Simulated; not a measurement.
# Ba2VClO2, r2SCAN: a self-consistent calculation at fixed positions

Program: an electronic-structure code (development build), plane waves with its own PAW datasets. The cell is a known structure type with other elements put in, at an estimated volume. It was generated, and needn't be a real material.

## Input

Lengths are in Å, energies in eV and positions fractional. Keys for the starting density, mixing and convergence are left out.

```yaml
crystal:
  lattice:
    - [2.15256419, 3.72834731, 0.0]
    - [-2.15256419, 3.72834731, 0.0]
    - [0.0, -2.48556487, 9.61518558]
  atoms:
    - { symbol: Ba, position: [0.255, 0.255, 0.765] }
    - { symbol: Ba, position: [0.745, 0.745, 0.235] }
    - { symbol: V, position: [0.5, 0.5, 0.5] }
    - { symbol: Cl, position: [0.0, 0.0, 0.0] }
    - { symbol: O, position: [0.437, 0.437, 0.311] }
    - { symbol: O, position: [0.563, 0.563, 0.689] }
kpoints:
  mp_grid: { grid: [5, 5, 2], shift: [0.5, 0.5, 0.0] }
magnetization:
  spin_polarized: false
scf:
  occupations: { method: fermi_dirac }
  lower_state_search: "off"
hamiltonian:
  pseudopotentials: { kind: paw }
  xc: r2scan
basis:
  ecutwfc: 500
```

## Result

- Free energy: -17075.1395 eV per cell, -2845.8566 eV per atom (its zero depends on the PAW datasets)
- Energy extrapolated to zero smearing: -17075.0844 eV per cell
- Valence electrons: 52
- k-points at the start of the run: 18
- Spin: not polarised

Electrons near each atom are the smooth valence density's integral over a sphere (radii in Å: Ba 1.40, V 1.40, Cl 1.28, O 0.95). The spheres may overlap, only waves up to 11 Å⁻¹ are summed, and the values aren't ionic charges.

| Atom | Electrons |
|---|---|
| Ba 1 | 7.39 |
| Ba 2 | 7.39 |
| V 3 | 12.61 |
| Cl 4 | 6.24 |
| O 5 | 5.73 |
| O 6 | 5.73 |

Long-wave Fourier components of the smooth valence density, as its integral over the cell times exp(-iG·r), in electrons:

| h k l | d, Å | Re | Im |
|---|---|---|---|
| 0 0 1 | 9.615 | -8.60 | 0.00 |
| 0 0 2 | 4.808 | -3.97 | 0.00 |
| 1 0 0 | 3.698 | -14.5 | 0.00 |
| 0 1 0 | 3.698 | -14.5 | 0.00 |
| 1 1 -1 | 3.698 | -14.5 | 0.00 |
| 1 0 -1 | 3.610 | 11.5 | 0.00 |
| 0 1 -1 | 3.610 | 11.5 | 0.00 |
| 1 1 0 | 3.610 | 11.5 | 0.00 |
| 1 0 1 | 3.312 | 20.7 | 0.00 |
| 1 1 -2 | 3.312 | 20.7 | 0.00 |
| 0 1 1 | 3.312 | 20.7 | 0.00 |
| 0 0 3 | 3.205 | 1.50 | 0.00 |
| 1 0 -2 | 3.131 | -2.06 | 0.00 |
| 0 1 -2 | 3.131 | -2.06 | 0.00 |

This state isn't known to be the ground state.
